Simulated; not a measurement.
# Zr2Se2Cr2, r2SCAN +U: a self-consistent calculation at fixed positions

Program: an electronic-structure code (development build), plane waves with its own PAW datasets. The cell is a known structure type with other elements put in, at an estimated volume. It was generated, and needn't be a real material.

## Input

Lengths are in Å, energies in eV and positions fractional. Keys for the starting density, mixing and convergence are left out.

```yaml
crystal:
  lattice:
    - [3.581452, 0.0, 0.0]
    - [0.0, 3.581452, 0.0]
    - [0.0, 0.0, 7.993035]
  atoms:
    - { symbol: Zr, position: [0.0, 0.5, 0.263] }
    - { symbol: Zr, position: [0.5, 0.0, 0.737] }
    - { symbol: Se, position: [0.0, 0.5, 0.62] }
    - { symbol: Se, position: [0.5, 0.0, 0.38] }
    - { symbol: Cr, position: [0.0, 0.0, 0.0] }
    - { symbol: Cr, position: [0.5, 0.5, 0.0] }
kpoints:
  mp_grid: { grid: [5, 5, 3], shift: [0.0, 0.0, 0.5] }
magnetization:
  spin_polarized: false
scf:
  occupations: { method: fermi_dirac }
  lower_state_search: "off"
hamiltonian:
  pseudopotentials: { kind: paw }
  xc: r2scan
  hubbard:
    projectors: all-electron-ortho-atomic
    sites: [{ species: Cr, l: d, u: 4.66, j: 0.45 }]
basis:
  ecutwfc: 500
```

## Result

- Free energy: -26103.3556 eV per cell, -4350.5593 eV per atom (its zero depends on the PAW datasets)
- Energy extrapolated to zero smearing: -26103.2624 eV per cell
- Valence electrons: 84
- k-points at the start of the run: 12
- Spin: not polarised

Electrons near each atom are the smooth valence density's integral over a sphere (radii in Å: Zr 1.40, Se 1.40, Cr 1.40). The spheres may overlap, only waves up to 11 Å⁻¹ are summed, and the values aren't ionic charges.

| Atom | Electrons |
|---|---|
| Zr 1 | 10.21 |
| Zr 2 | 10.21 |
| Se 3 | 15.39 |
| Se 4 | 15.39 |
| Cr 5 | 13.61 |
| Cr 6 | 13.61 |

Eigenvalues of the Hubbard occupation matrices (for one spin):

- Cr 5 3d: 0.25 0.38 0.38 0.79 0.80
- Cr 6 3d: 0.25 0.38 0.38 0.79 0.80

Long-wave Fourier components of the smooth valence density, as its integral over the cell times exp(-iG·r), in electrons:

| h k l | d, Å | Re | Im |
|---|---|---|---|
| 0 0 1 | 7.993 | 2.66 | 0.00 |
| 0 0 2 | 3.997 | 8.28 | 0.00 |
| 0 1 1 | 3.268 | 0.00 | -2.75 |
| 0 1 -1 | 3.268 | 0.00 | 2.75 |
| 1 0 1 | 3.268 | 0.00 | 2.75 |
| 1 0 -1 | 3.268 | 0.00 | -2.75 |
| 0 1 2 | 2.667 | 0.00 | 18.6 |
| 0 1 -2 | 2.667 | 0.00 | -18.6 |
| 1 0 2 | 2.667 | 0.00 | -18.6 |
| 1 0 -2 | 2.667 | 0.00 | 18.6 |
| 0 0 3 | 2.664 | 32.5 | 0.00 |
| 1 1 0 | 2.533 | -12.3 | 0.00 |
| 1 -1 0 | 2.533 | -12.3 | 0.00 |
| 1 1 1 | 2.414 | 30.2 | 0.00 |

A later search on this cell and these settings reached a state 56 meV per atom lower, so the state above isn't the ground state.
